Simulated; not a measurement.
# O10Ta4, a composed functional: a self-consistent calculation at fixed positions

Program: an electronic-structure code (development build), plane waves with its own PAW datasets. The cell is strained, with displaced atoms. It was generated, and needn't be a real material.

## Input

Lengths are in Å, energies in eV and positions fractional. Keys for the starting density, mixing and convergence are left out.

```yaml
crystal:
  lattice:
    - [6.488343, 0.029023, 0.012723]
    - [0.017166, 3.761425, -0.011281]
    - [0.01595, -0.023913, 8.108449]
  atoms:
    - { symbol: O, position: [0.314652, 0.007594, 0.011277] }
    - { symbol: O, position: [0.711066, 0.021012, 0.002848] }
    - { symbol: O, position: [0.353623, 0.990456, 0.511971] }
    - { symbol: O, position: [0.676132, 0.016197, 0.490431] }
    - { symbol: O, position: [0.478577, 0.477698, 0.245234] }
    - { symbol: O, position: [0.505406, 0.515938, 0.756231] }
    - { symbol: Ta, position: [0.458143, 0.542892, 0.986285] }
    - { symbol: Ta, position: [0.483797, 0.48511, 0.497911] }
    - { symbol: O, position: [0.977977, 0.51006, 0.00079] }
    - { symbol: O, position: [0.012137, 0.487105, 0.500309] }
    - { symbol: Ta, position: [0.003807, 0.021808, 0.013271] }
    - { symbol: Ta, position: [0.004945, 0.963951, 0.496934] }
    - { symbol: O, position: [0.983921, 0.944852, 0.258516] }
    - { symbol: O, position: [0.984786, 0.956867, 0.756386] }
kpoints:
  mp_grid: { grid: [3, 5, 3], shift: [0.5, 0.0, 0.0] }
magnetization:
  spin_polarized: false
scf:
  occupations: { method: fermi_dirac }
  lower_state_search: "off"
hamiltonian:
  pseudopotentials: { kind: paw }
  xc:
    exchange: { pbe: { weight: 1.0, kappa: 1.3, mu: 0.2707 } }
    correlation: pbesol
basis:
  ecutwfc: 420
```

## Result

- Free energy: -45881.3365 eV per cell, -3277.2383 eV per atom (its zero depends on the PAW datasets)
- Energy extrapolated to zero smearing: -45881.3187 eV per cell
- Valence electrons: 112
- k-points at the start of the run: 23
- Spin: not polarised

Electrons near each atom are the smooth valence density's integral over a sphere (radii in Å: O 0.95, Ta 1.40). The spheres may overlap, only waves up to 11 Å⁻¹ are summed, and the values aren't ionic charges.

| Atom | Electrons |
|---|---|
| O 1 | 5.81 |
| O 2 | 5.69 |
| O 3 | 5.75 |
| O 4 | 5.68 |
| O 5 | 5.64 |
| O 6 | 5.73 |
| Ta 7 | 11.08 |
| Ta 8 | 11.00 |
| O 9 | 5.87 |
| O 10 | 5.91 |
| Ta 11 | 12.08 |
| Ta 12 | 11.83 |
| O 13 | 5.77 |
| O 14 | 5.65 |

Long-wave Fourier components of the smooth valence density, as its integral over the cell times exp(-iG·r), in electrons:

| h k l | d, Å | Re | Im |
|---|---|---|---|
| 0 0 1 | 8.108 | 0.28 | -0.79 |
| 1 0 0 | 6.488 | 2.44 | -2.48 |
| 1 0 1 | 5.076 | 1.72 | -1.97 |
| 1 0 -1 | 5.056 | 2.45 | 1.07 |
| 0 0 2 | 4.054 | 42.8 | 0.55 |
| 0 1 0 | 3.761 | 10.2 | 3.74 |
| 1 0 2 | 3.444 | 0.54 | -3.47 |
| 1 0 -2 | 3.432 | 3.28 | -1.26 |
| 0 1 -1 | 3.420 | 1.03 | 1.43 |
| 0 1 1 | 3.404 | -1.19 | -1.48 |
| 1 1 0 | 3.267 | 29.0 | 6.59 |
| 2 0 0 | 3.244 | 43.2 | 9.45 |
| 1 -1 0 | 3.241 | 26.5 | 1.08 |
| 1 1 -1 | 3.034 | -0.45 | -4.19 |

This state isn't known to be the ground state.
